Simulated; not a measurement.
# Sb4Pd2, r2SCAN: a self-consistent calculation at fixed positions

Program: an electronic-structure code (development build), plane waves with its own PAW datasets. The cell is a known structure type with other elements put in, then strained and with its atoms displaced. It was generated, and needn't be a real material.

## Input

Lengths are in Å, energies in eV and positions fractional. Keys for the starting density, mixing and convergence are left out.

```yaml
crystal:
  lattice:
    - [0.00279, 4.083121, 0.027434]
    - [6.193546, -2.037379, -0.026669]
    - [1.211183, -0.03488, -5.251514]
  atoms:
    - { symbol: Sb, position: [0.180713, 0.31362, 0.691974] }
    - { symbol: Sb, position: [0.838302, 0.68442, 0.33341] }
    - { symbol: Sb, position: [0.63492, 0.199636, 0.202738] }
    - { symbol: Sb, position: [0.407452, 0.8651, 0.828426] }
    - { symbol: Pd, position: [0.254165, 0.438796, 0.19358] }
    - { symbol: Pd, position: [0.709676, 0.507536, 0.803859] }
kpoints:
  mp_grid: { grid: [5, 3, 4], shift: [0.5, 0.5, 0.0] }
magnetization:
  spin_polarized: false
scf:
  occupations: { method: fermi_dirac }
  lower_state_search: "off"
hamiltonian:
  pseudopotentials: { kind: paw }
  xc: r2scan
basis:
  ecutwfc: 500
```

## Result

- Free energy: -39967.4271 eV per cell, -6661.2378 eV per atom (its zero depends on the PAW datasets)
- Energy extrapolated to zero smearing: -39967.3912 eV per cell
- Valence electrons: 96
- k-points at the start of the run: 31
- Spin: not polarised

Electrons near each atom are the smooth valence density's integral over a sphere (radii in Å: Sb 1.40, Pd 1.40). The spheres may overlap, only waves up to 11 Å⁻¹ are summed, and the values aren't ionic charges.

| Atom | Electrons |
|---|---|
| Sb 1 | 13.32 |
| Sb 2 | 13.13 |
| Sb 3 | 13.27 |
| Sb 4 | 12.95 |
| Pd 5 | 17.72 |
| Pd 6 | 17.82 |

Long-wave Fourier components of the smooth valence density, as its integral over the cell times exp(-iG·r), in electrons:

| h k l | d, Å | Re | Im |
|---|---|---|---|
| 0 1 0 | 6.034 | -28.4 | -7.89 |
| 0 0 1 | 5.249 | 9.36 | -0.01 |
| 0 1 1 | 4.497 | -5.88 | -0.30 |
| 1 0 0 | 3.873 | -9.62 | 1.11 |
| 1 -1 0 | 3.862 | 2.77 | -2.79 |
| 0 1 -1 | 3.578 | 3.26 | -3.77 |
| 1 -1 -1 | 3.246 | -11.7 | 1.09 |
| 1 0 1 | 3.209 | -7.30 | -5.78 |
| 1 0 -1 | 3.031 | -13.1 | 2.42 |
| 0 2 0 | 3.017 | -0.39 | 10.5 |
| 1 -1 1 | 2.991 | -5.54 | 1.76 |
| 0 2 1 | 2.917 | -6.18 | 14.2 |
| 1 1 0 | 2.872 | -15.4 | -0.64 |
| 1 -2 0 | 2.859 | -31.2 | 3.04 |

This state isn't known to be the ground state.
